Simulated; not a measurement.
# Te5Sr, PBE: a self-consistent calculation at fixed positions

Program: an electronic-structure code (development build), plane waves with its own PAW datasets. The cell is a known structure type with other elements put in, at an estimated volume. It was generated, and needn't be a real material.

## Input

Lengths are in Å, energies in eV and positions fractional. Keys for the starting density, mixing and convergence are left out.

```yaml
crystal:
  lattice:
    - [6.63811, 0.0, 0.0]
    - [-3.319055, 5.748772, 0.0]
    - [0.0, 0.0, 5.120215]
  atoms:
    - { symbol: Te, position: [0.3333, 0.6667, 0.0] }
    - { symbol: Te, position: [0.6666, 0.3333, 0.0] }
    - { symbol: Sr, position: [0.0, 0.0, 0.0] }
    - { symbol: Te, position: [0.5, 0.0, 0.5] }
    - { symbol: Te, position: [0.5, 0.5, 0.5] }
    - { symbol: Te, position: [0.0, 0.5, 0.5] }
kpoints:
  mp_grid: { grid: [3, 3, 4], shift: [0.0, 0.0, 0.5] }
magnetization:
  spin_polarized: false
scf:
  occupations: { method: cold, width: 0.012 }
  lower_state_search: "off"
hamiltonian:
  pseudopotentials: { kind: paw }
  xc: pbe
basis:
  ecutwfc: 420
```

## Result

- Free energy: -38444.6925 eV per cell, -6407.4488 eV per atom (its zero depends on the PAW datasets)
- Energy extrapolated to zero smearing: -38444.6925 eV per cell
- Valence electrons: 90
- k-points at the start of the run: 8
- Spin: not polarised

Electrons near each atom are the smooth valence density's integral over a sphere (radii in Å: Te 1.40, Sr 1.40). The spheres may overlap, only waves up to 11 Å⁻¹ are summed, and the values aren't ionic charges.

| Atom | Electrons |
|---|---|
| Te 1 | 14.02 |
| Te 2 | 14.02 |
| Sr 3 | 7.88 |
| Te 4 | 13.98 |
| Te 5 | 13.98 |
| Te 6 | 13.98 |

Long-wave Fourier components of the smooth valence density, as its integral over the cell times exp(-iG·r), in electrons:

| h k l | d, Å | Re | Im |
|---|---|---|---|
| 0 1 0 | 5.749 | -19.6 | 0.00 |
| 1 0 0 | 5.749 | -19.6 | 0.00 |
| 1 -1 0 | 5.749 | -19.6 | 0.00 |
| 0 0 1 | 5.120 | -5.82 | 0.00 |
| 0 1 1 | 3.824 | 5.74 | 0.00 |
| 0 1 -1 | 3.824 | 5.74 | 0.00 |
| 1 0 1 | 3.824 | 5.73 | 0.00 |
| 1 0 -1 | 3.824 | 5.73 | 0.00 |
| 1 -1 1 | 3.824 | 5.73 | 0.00 |
| 1 -1 -1 | 3.824 | 5.73 | 0.00 |
| 1 1 0 | 3.319 | 15.0 | 0.01 |
| 1 -2 0 | 3.319 | 15.0 | 0.01 |
| 2 -1 0 | 3.319 | 15.0 | 0.01 |
| 0 2 0 | 2.874 | 22.2 | 0.00 |

This state isn't known to be the ground state.
